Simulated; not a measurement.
# PdLi2O2F4Sc2, a composed functional: a self-consistent calculation at fixed positions

Program: an electronic-structure code (development build), plane waves with its own PAW datasets. The cell is a stack of two films. It was generated, and needn't be a real material.

## Input

Lengths are in Å, energies in eV and positions fractional. Keys for the starting density, mixing and convergence are left out.

```yaml
crystal:
  lattice:
    - [3.164113, 0.018151, 0.00856]
    - [-0.706887, 4.981909, -0.010221]
    - [0.02568, -0.015613, 9.585944]
  atoms:
    - { symbol: Pd, position: [0.18393, 0.600007, 0.175813] }
    - { symbol: Li, position: [0.973332, 0.140822, 0.253253] }
    - { symbol: Li, position: [0.400748, 0.020538, 0.073559] }
    - { symbol: O, position: [0.579669, 0.363802, 0.224799] }
    - { symbol: O, position: [0.802416, 0.80909, 0.119247] }
    - { symbol: F, position: [0.175035, 0.357539, 0.472081] }
    - { symbol: F, position: [0.620877, 0.835881, 0.428275] }
    - { symbol: F, position: [0.134546, 0.98564, 0.724424] }
    - { symbol: F, position: [0.605309, 0.466627, 0.78935] }
    - { symbol: Sc, position: [0.138719, 0.703115, 0.890383] }
    - { symbol: Sc, position: [0.714833, 0.187289, 0.594303] }
kpoints:
  mp_grid: { grid: [6, 4, 2], shift: [0.0, 0.0, 0.0] }
magnetization:
  spin_polarized: false
scf:
  occupations: { method: gaussian, width: 0.0239 }
  lower_state_search: "off"
hamiltonian:
  pseudopotentials: { kind: paw }
  xc: { exchange: rpw86, correlation: none }
total_charge: 2
basis:
  ecutwfc: 420
```

## Result

- Free energy: -16004.4358 eV per cell, -1454.9487 eV per atom (its zero depends on the PAW datasets)
- Energy extrapolated to zero smearing: -16004.4353 eV per cell
- Valence electrons: 84
- k-points at the start of the run: 28
- Spin: not polarised

Electrons near each atom are the smooth valence density's integral over a sphere (radii in Å: Pd 1.40, Li 1.40, O 0.95, F 0.96, Sc 1.40). The spheres may overlap, only waves up to 11 Å⁻¹ are summed, and the values aren't ionic charges.

| Atom | Electrons |
|---|---|
| Pd 1 | 17.75 |
| Li 2 | 3.37 |
| Li 3 | 3.41 |
| O 4 | 5.59 |
| O 5 | 5.73 |
| F 6 | 6.62 |
| F 7 | 6.53 |
| F 8 | 6.67 |
| F 9 | 6.65 |
| Sc 10 | 9.32 |
| Sc 11 | 9.28 |

Long-wave Fourier components of the smooth valence density, as its integral over the cell times exp(-iG·r), in electrons:

| h k l | d, Å | Re | Im |
|---|---|---|---|
| 0 0 1 | 9.586 | 2.13 | -7.90 |
| 0 1 0 | 4.986 | -9.78 | 7.90 |
| 0 0 2 | 4.793 | -11.2 | -11.8 |
| 0 1 -1 | 4.429 | -14.9 | 8.18 |
| 0 1 1 | 4.417 | -1.90 | 27.6 |
| 0 1 -2 | 3.461 | 12.3 | 1.19 |
| 0 1 2 | 3.450 | 2.69 | -2.58 |
| 0 0 3 | 3.195 | -25.5 | -3.24 |
| 1 0 0 | 3.135 | 3.13 | -5.61 |
| 1 0 1 | 2.984 | 1.56 | -7.93 |
| 1 0 -1 | 2.976 | 8.12 | -8.08 |
| 1 -1 0 | 2.832 | -6.16 | 2.27 |
| 1 -1 1 | 2.720 | 9.45 | -7.92 |
| 1 -1 -1 | 2.711 | -18.0 | -14.3 |

This state isn't known to be the ground state.
